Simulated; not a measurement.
# LaNb2, r2SCAN with spin-orbit coupling: a self-consistent calculation at fixed positions

Program: an electronic-structure code (development build), plane waves with its own PAW datasets. The cell is a known structure type with other elements put in, then strained and with its atoms displaced. It was generated, and needn't be a real material.

## Input

Lengths are in Å, energies in eV and positions fractional. Keys for the starting density, mixing and convergence are left out.

```yaml
crystal:
  lattice:
    - [2.658555, 4.606282, 0.108303]
    - [-2.752985, 4.660801, 0.074307]
    - [0.032421, 0.100546, 5.227073]
  atoms:
    - { symbol: La, position: [0.944512, 0.02595, 0.904822] }
    - { symbol: Nb, position: [0.412222, 0.308237, 0.50801], spin: 1, spin_axis: [0.49977, 0.86592, 0.02036] }
    - { symbol: Nb, position: [0.657532, 0.712, 0.471381], spin: 1, spin_axis: [0.49977, 0.86592, 0.02036] }
kpoints:
  mp_grid: { grid: [4, 4, 4], shift: [0.5, 0.5, 0.0] }
magnetization:
  noncollinear: true
  spin_orbit: true
scf:
  occupations: { method: fermi_dirac }
hamiltonian:
  pseudopotentials: { kind: paw_fr }
  xc: r2scan
basis:
  ecutwfc: 500
```

## Result

- Free energy: -15361.8486 eV per cell, -5120.6162 eV per atom (its zero depends on the PAW datasets)
- Energy extrapolated to zero smearing: -15361.7924 eV per cell
- Valence electrons: 37
- k-points at the start of the run: 64
- Spin: spinor wavefunctions
- Total spin moment of the cell: about (0.2, 0.3, 0.0) μB

Electrons near each atom are the smooth valence density's integral over a sphere (radii in Å: La 1.40, Nb 1.40). The spheres may overlap, only waves up to 11 Å⁻¹ are summed, and the values aren't ionic charges. The spin moments are the program's own, under a smooth weight round each atom that overlaps its neighbours', so an atom can show some of a neighbour's spin and they needn't add up to the total.

| Atom | Electrons | Spin moment (x, y, z), μB |
|---|---|---|
| La 1 | 8.01 | 0.04, 0.08, 0.00 |
| Nb 2 | 11.07 | 0.74, 1.29, 0.03 |
| Nb 3 | 11.02 | -0.72, -1.24, -0.03 |

Long-wave Fourier components of the smooth valence density, as its integral over the cell times exp(-iG·r), in electrons:

| h k l | d, Å | Re | Im |
|---|---|---|---|
| 0 0 1 | 5.224 | -14.3 | 2.97 |
| 0 1 0 | 4.714 | 1.05 | -0.78 |
| 1 1 0 | 4.630 | -1.74 | 3.72 |
| 1 0 0 | 4.630 | -7.25 | 5.37 |
| 1 1 1 | 3.534 | 8.81 | 2.27 |
| 1 0 1 | 3.519 | 15.1 | 1.96 |
| 0 1 1 | 3.515 | 10.7 | 2.09 |
| 0 1 -1 | 3.485 | 6.31 | -3.69 |
| 1 0 -1 | 3.413 | 13.9 | -3.90 |
| 1 1 -1 | 3.400 | 12.2 | -4.77 |
| 1 2 0 | 2.705 | 14.1 | -3.81 |
| 1 -1 0 | 2.705 | 13.0 | -0.01 |
| 2 1 0 | 2.658 | 12.3 | -3.67 |
| 0 0 2 | 2.612 | 12.4 | 4.24 |

This state isn't known to be the ground state.
